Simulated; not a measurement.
# Mg4Sb4Sr4, PBE: a self-consistent calculation at fixed positions

Program: an electronic-structure code (development build), plane waves with its own PAW datasets. The cell is a known structure type with other elements put in, then strained and with its atoms displaced. It was generated, and needn't be a real material.

## Input

Lengths are in Å, energies in eV and positions fractional. Keys for the starting density, mixing and convergence are left out.

```yaml
crystal:
  lattice:
    - [8.348961, -0.086989, -0.012905]
    - [-0.052321, 5.048731, 0.014582]
    - [-0.013805, 0.025934, 8.864741]
  atoms:
    - { symbol: Mg, position: [0.663451, 0.255624, 0.08372] }
    - { symbol: Mg, position: [0.912907, 0.713591, 0.578992] }
    - { symbol: Mg, position: [0.143732, 0.248309, 0.434808] }
    - { symbol: Mg, position: [0.351944, 0.788518, 0.92673] }
    - { symbol: Sb, position: [0.298963, 0.237892, 0.131664] }
    - { symbol: Sb, position: [0.220358, 0.703987, 0.614315] }
    - { symbol: Sb, position: [0.815655, 0.305503, 0.43111] }
    - { symbol: Sb, position: [0.667298, 0.756504, 0.929931] }
    - { symbol: Sr, position: [0.483343, 0.233747, 0.67997] }
    - { symbol: Sr, position: [0.980392, 0.765829, 0.177012] }
    - { symbol: Sr, position: [0.952168, 0.266056, 0.82676] }
    - { symbol: Sr, position: [0.522258, 0.777475, 0.304669] }
kpoints:
  mp_grid: { grid: [2, 4, 2], shift: [0.5, 0.0, 0.0] }
magnetization:
  spin_polarized: false
scf:
  occupations: { method: fermi_dirac, width: 0.063 }
  lower_state_search: "off"
hamiltonian:
  pseudopotentials: { kind: paw }
  xc: pbe
basis:
  ecutwfc: 420
```

## Result

- Free energy: -47815.7686 eV per cell, -3984.6474 eV per atom (its zero depends on the PAW datasets)
- Energy extrapolated to zero smearing: -47815.7282 eV per cell
- Valence electrons: 140
- k-points at the start of the run: 8
- Spin: not polarised

Electrons near each atom are the smooth valence density's integral over a sphere (radii in Å: Mg 1.40, Sb 1.40, Sr 1.40). The spheres may overlap, only waves up to 11 Å⁻¹ are summed, and the values aren't ionic charges.

| Atom | Electrons |
|---|---|
| Mg 1 | 8.93 |
| Mg 2 | 9.08 |
| Mg 3 | 8.91 |
| Mg 4 | 8.93 |
| Sb 5 | 13.12 |
| Sb 6 | 13.22 |
| Sb 7 | 13.21 |
| Sb 8 | 13.22 |
| Sr 9 | 8.02 |
| Sr 10 | 8.02 |
| Sr 11 | 8.03 |
| Sr 12 | 8.01 |

Long-wave Fourier components of the smooth valence density, as its integral over the cell times exp(-iG·r), in electrons:

| h k l | d, Å | Re | Im |
|---|---|---|---|
| 0 0 1 | 8.865 | -0.13 | -1.25 |
| 1 0 0 | 8.348 | 0.10 | -0.08 |
| 1 0 -1 | 6.086 | -24.8 | 3.86 |
| 1 0 1 | 6.068 | -20.6 | 5.52 |
| 0 1 0 | 5.048 | -4.41 | -0.34 |
| 0 0 2 | 4.432 | 17.5 | -7.53 |
| 0 1 1 | 4.397 | -6.83 | 2.62 |
| 0 1 -1 | 4.376 | 25.8 | 7.61 |
| 1 -1 0 | 4.360 | -9.19 | -0.72 |
| 1 1 0 | 4.280 | -4.76 | -6.63 |
| 2 0 0 | 4.174 | -13.7 | 5.66 |
| 1 -1 -1 | 3.922 | 15.4 | 13.0 |
| 1 0 -2 | 3.920 | 22.2 | 8.79 |
| 1 0 2 | 3.910 | -14.9 | 6.61 |

This state isn't known to be the ground state.
